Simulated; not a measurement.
# SeLu, r2SCAN: a self-consistent calculation at fixed positions

Program: an electronic-structure code (development build), plane waves with its own PAW datasets. The cell is strained, with displaced atoms. It was generated, and needn't be a real material.

## Input

Lengths are in Å, energies in eV and positions fractional. Keys for the starting density, mixing and convergence are left out.

```yaml
crystal:
  lattice:
    - [0.020659, 2.713137, 2.724023]
    - [2.792754, -0.021423, 2.766106]
    - [2.764515, 2.726981, 0.006815]
  atoms:
    - { symbol: Se, position: [0.499026, 0.497245, 0.499872] }
    - { symbol: Lu, position: [0.010087, 0.990831, 0.013668] }
kpoints:
  mp_grid: { grid: [6, 6, 6], shift: [0.5, 0.5, 0.5] }
magnetization:
  spin_polarized: false
scf:
  occupations: { method: fermi_dirac }
  lower_state_search: "off"
hamiltonian:
  pseudopotentials: { kind: paw }
  xc: r2scan
basis:
  ecutwfc: 500
```

## Result

- Free energy: -20225.3070 eV per cell, -10112.6535 eV per atom (its zero depends on the PAW datasets)
- Energy extrapolated to zero smearing: -20225.2950 eV per cell
- Valence electrons: 41
- k-points at the start of the run: 108
- Spin: not polarised

Electrons near each atom are the smooth valence density's integral over a sphere (radii in Å: Se 1.40, Lu 1.40). The spheres may overlap, only waves up to 11 Å⁻¹ are summed, and the values aren't ionic charges.

| Atom | Electrons |
|---|---|
| Se 1 | 15.43 |
| Lu 2 | 23.03 |

Long-wave Fourier components of the smooth valence density, as its integral over the cell times exp(-iG·r), in electrons:

| h k l | d, Å | Re | Im |
|---|---|---|---|
| 0 1 0 | 3.207 | 6.42 | 0.83 |
| 1 1 1 | 3.174 | 6.34 | -1.91 |
| 0 0 1 | 3.164 | 6.35 | -1.54 |
| 1 0 0 | 3.142 | 6.36 | -1.19 |
| 0 1 1 | 2.768 | 26.7 | -0.28 |
| 1 1 0 | 2.741 | 26.5 | 0.14 |
| 1 0 1 | 2.731 | 26.3 | -2.35 |
| 1 2 1 | 1.965 | 20.0 | -0.10 |
| 0 1 -1 | 1.947 | 19.6 | 1.86 |
| 1 -1 0 | 1.946 | 19.7 | -1.55 |
| 1 1 2 | 1.941 | 19.5 | -1.95 |
| 1 0 -1 | 1.931 | 19.6 | 0.31 |
| 2 1 1 | 1.922 | 19.4 | -1.62 |
| 0 2 1 | 1.677 | 3.81 | 0.08 |

This state isn't known to be the ground state.
